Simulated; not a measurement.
# PaNa3F8, PBEsol: a self-consistent calculation at fixed positions

Program: an electronic-structure code (development build), plane waves with its own PAW datasets. The cell matches entry 1527191 of the Crystallography Open Database, at 1.042 times its volume per atom.

## Input

Lengths are in Å, energies in eV and positions fractional. Keys for the starting density, mixing and convergence are left out.

```yaml
crystal:
  lattice:
    - [0.0, 5.567895, 0.0]
    - [5.567895, 0.0, 0.0]
    - [2.783947, 2.783947, -5.559786]
  atoms:
    - { symbol: Pa, position: [0.0, 0.0, 0.0] }
    - { symbol: Na, position: [0.75, 0.25, 0.5] }
    - { symbol: Na, position: [0.25, 0.75, 0.5] }
    - { symbol: F, position: [0.3489, 0.3489, 0.7748] }
    - { symbol: F, position: [0.3489, 0.8763, 0.7748] }
    - { symbol: F, position: [0.8763, 0.8763, 0.7748] }
    - { symbol: F, position: [0.8763, 0.3489, 0.7748] }
    - { symbol: F, position: [0.6511, 0.1237, 0.2252] }
    - { symbol: F, position: [0.6511, 0.6511, 0.2252] }
    - { symbol: F, position: [0.1237, 0.6511, 0.2252] }
    - { symbol: F, position: [0.1237, 0.1237, 0.2252] }
    - { symbol: Na, position: [0.5, 0.5, 0.0] }
kpoints:
  mp_grid: { grid: [4, 4, 3], shift: [0.5, 0.5, 0.0] }
magnetization:
  spin_polarized: false
scf:
  occupations: { method: fermi_dirac }
  lower_state_search: "off"
hamiltonian:
  pseudopotentials: { kind: paw }
  xc: pbesol
basis:
  ecutwfc: 420
```

## Result

- Free energy: -24315.5861 eV per cell, -2026.2988 eV per atom (its zero depends on the PAW datasets)
- Energy extrapolated to zero smearing: -24315.5861 eV per cell
- Valence electrons: 96
- k-points at the start of the run: 16
- Spin: not polarised

Electrons near each atom are the smooth valence density's integral over a sphere (radii in Å: Pa 1.40, Na 1.40, F 0.96). The spheres may overlap, only waves up to 11 Å⁻¹ are summed, and the values aren't ionic charges.

| Atom | Electrons |
|---|---|
| Pa 1 | 9.69 |
| Na 2 | 8.24 |
| Na 3 | 8.24 |
| F 4 | 6.70 |
| F 5 | 6.70 |
| F 6 | 6.70 |
| F 7 | 6.70 |
| F 8 | 6.70 |
| F 9 | 6.70 |
| F 10 | 6.70 |
| F 11 | 6.70 |
| Na 12 | 8.30 |

Long-wave Fourier components of the smooth valence density, as its integral over the cell times exp(-iG·r), in electrons:

| h k l | d, Å | Re | Im |
|---|---|---|---|
| 0 0 1 | 5.560 | 9.34 | 0.00 |
| 1 0 0 | 4.979 | 3.97 | 0.00 |
| 0 1 0 | 4.979 | 3.97 | 0.00 |
| 0 1 1 | 4.979 | 3.97 | 0.00 |
| 1 0 1 | 4.979 | 3.97 | 0.00 |
| 1 1 1 | 3.937 | -0.25 | 0.00 |
| 1 -1 0 | 3.937 | -0.25 | 0.00 |
| 1 1 0 | 3.213 | 25.8 | 0.00 |
| 1 1 2 | 3.213 | 25.8 | 0.00 |
| 1 -1 -1 | 3.213 | 25.8 | 0.00 |
| 1 -1 1 | 3.213 | 25.8 | 0.00 |
| 0 1 2 | 3.085 | -3.94 | 0.00 |
| 0 1 -1 | 3.085 | -3.94 | 0.00 |
| 1 0 2 | 3.085 | -3.94 | 0.00 |

This state isn't known to be the ground state.
